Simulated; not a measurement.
# Cu2Ga2Se3S, B3LYP: a self-consistent calculation at fixed positions

Program: an electronic-structure code (development build), plane waves with its own PAW datasets. The cell is a crystal's, with a point defect. It was generated, and needn't be a real material.

## Input

Lengths are in Å, energies in eV and positions fractional. Keys for the starting density, mixing and convergence are left out.

```yaml
crystal:
  lattice:
    - [-0.002456, 5.355411, -0.007157]
    - [5.34863, -0.002456, 0.009554]
    - [2.66373, 2.683488, -5.252719]
  atoms:
    - { symbol: Cu, position: [0.966811, 0.034648, 0.993416] }
    - { symbol: Cu, position: [0.759179, 0.199791, 0.5167] }
    - { symbol: Ga, position: [0.498112, 0.492074, 0.007305] }
    - { symbol: Ga, position: [0.280196, 0.798565, 0.461163] }
    - { symbol: Se, position: [0.35732, 0.347906, 0.777899] }
    - { symbol: Se, position: [0.567676, 0.117989, 0.251382] }
    - { symbol: S, position: [0.863419, 0.808654, 0.813813] }
    - { symbol: Se, position: [0.071169, 0.53126, 0.340696] }
kpoints:
  mp_grid: { grid: [2, 2, 2], shift: [0, 0, 0] }
magnetization:
  spin_polarized: false
scf:
  occupations: { method: fermi_dirac }
hamiltonian:
  pseudopotentials: { kind: paw }
  xc: b3lyp
basis:
  ecutwfc: 420
```

## Result

The hybrid ran on the mesh above. Its free energy and density were then corrected to a 4×4×4 mesh, by adding the change that a BLYP run showed between the two meshes.

- Free energy: -38191.3123 eV per cell, -4773.9140 eV per atom (its zero depends on the PAW datasets)
- Valence electrons: 118
- k-points at the start of the run: 8
- Spin: not polarised

Electrons near each atom are the smooth valence density's integral over a sphere (radii in Å: Cu 1.40, Ga 1.40, Se 1.40, S 1.32). The spheres may overlap, only waves up to 11 Å⁻¹ are summed, and the values aren't ionic charges.

| Atom | Electrons |
|---|---|
| Cu 1 | 18.97 |
| Cu 2 | 19.09 |
| Ga 3 | 12.78 |
| Ga 4 | 12.95 |
| Se 5 | 15.40 |
| Se 6 | 16.07 |
| S 7 | 5.64 |
| Se 8 | 15.61 |

Long-wave Fourier components of the smooth valence density, as its integral over the cell times exp(-iG·r), in electrons:

| h k l | d, Å | Re | Im |
|---|---|---|---|
| 0 0 1 | 5.254 | -2.97 | -8.35 |
| 1 0 1 | 4.777 | 3.34 | -2.40 |
| 0 1 0 | 4.774 | 4.53 | -23.4 |
| 1 0 0 | 4.766 | -1.06 | 1.99 |
| 0 1 1 | 4.760 | 8.18 | -4.02 |
| 1 -1 0 | 3.786 | -8.28 | 8.17 |
| 1 1 1 | 3.783 | 7.63 | 8.27 |
| 1 -1 1 | 3.078 | 53.2 | 33.4 |
| 1 1 0 | 3.071 | 28.6 | 30.0 |
| 1 1 2 | 3.069 | 48.1 | -33.5 |
| 1 -1 -1 | 3.065 | 54.6 | -34.3 |
| 0 1 -1 | 2.935 | -1.52 | 3.79 |
| 1 0 2 | 2.935 | 28.0 | 21.9 |
| 1 0 -1 | 2.928 | -2.80 | 0.67 |

This state isn't known to be the ground state.
